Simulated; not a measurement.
# Sb2I6, BLYP: a self-consistent calculation at fixed positions

Program: an electronic-structure code (development build), plane waves with its own PAW datasets. The cell matches entry 8104286 of the Crystallography Open Database, at 0.983 times its volume per atom.

## Input

Lengths are in Å, energies in eV and positions fractional. Keys for the starting density, mixing and convergence are left out.

```yaml
crystal:
  lattice:
    - [3.71863399, 2.14695433, 6.92687055]
    - [-3.71863399, 2.14695433, 6.92687055]
    - [0.0, -4.29390866, 6.92687055]
  atoms:
    - { symbol: Sb, position: [0.182, 0.182, 0.182] }
    - { symbol: Sb, position: [0.818, 0.818, 0.818] }
    - { symbol: I, position: [0.422, 0.0785, 0.741] }
    - { symbol: I, position: [0.741, 0.422, 0.0785] }
    - { symbol: I, position: [0.0785, 0.741, 0.422] }
    - { symbol: I, position: [0.578, 0.9215, 0.259] }
    - { symbol: I, position: [0.259, 0.578, 0.9215] }
    - { symbol: I, position: [0.9215, 0.259, 0.578] }
kpoints:
  mp_grid: { grid: [3, 3, 3], shift: [0.5, 0.5, 0.5] }
magnetization:
  spin_polarized: false
scf:
  occupations: { method: fermi_dirac }
  lower_state_search: "off"
hamiltonian:
  pseudopotentials: { kind: paw }
  xc: blyp
basis:
  ecutwfc: 420
```

## Result

- Free energy: -58189.1228 eV per cell, -7273.6403 eV per atom (its zero depends on the PAW datasets)
- Energy extrapolated to zero smearing: -58189.1227 eV per cell
- Valence electrons: 132
- k-points at the start of the run: 6
- Spin: not polarised

Electrons near each atom are the smooth valence density's integral over a sphere (radii in Å: Sb 1.40, I 1.40). The spheres may overlap, only waves up to 11 Å⁻¹ are summed, and the values aren't ionic charges.

| Atom | Electrons |
|---|---|
| Sb 1 | 12.90 |
| Sb 2 | 12.90 |
| I 3 | 15.08 |
| I 4 | 15.08 |
| I 5 | 15.08 |
| I 6 | 15.08 |
| I 7 | 15.08 |
| I 8 | 15.08 |

Long-wave Fourier components of the smooth valence density, as its integral over the cell times exp(-iG·r), in electrons:

| h k l | d, Å | Re | Im |
|---|---|---|---|
| 1 1 1 | 6.927 | -20.3 | 0.00 |
| 0 1 0 | 6.152 | 8.79 | 0.00 |
| 1 0 0 | 6.152 | 8.79 | 0.00 |
| 0 0 1 | 6.152 | 8.79 | 0.00 |
| 0 1 1 | 5.474 | -17.6 | 0.00 |
| 1 0 1 | 5.474 | -17.6 | 0.00 |
| 1 1 0 | 5.474 | -17.6 | 0.00 |
| 1 2 1 | 4.044 | -1.62 | 0.00 |
| 2 1 1 | 4.044 | -1.62 | 0.00 |
| 1 1 2 | 4.044 | -1.62 | 0.00 |
| 1 -1 0 | 3.719 | -15.1 | 0.00 |
| 0 1 -1 | 3.719 | -15.1 | 0.00 |
| 1 0 -1 | 3.719 | -15.1 | 0.00 |
| 2 2 1 | 3.492 | 17.6 | 0.00 |

This state isn't known to be the ground state.
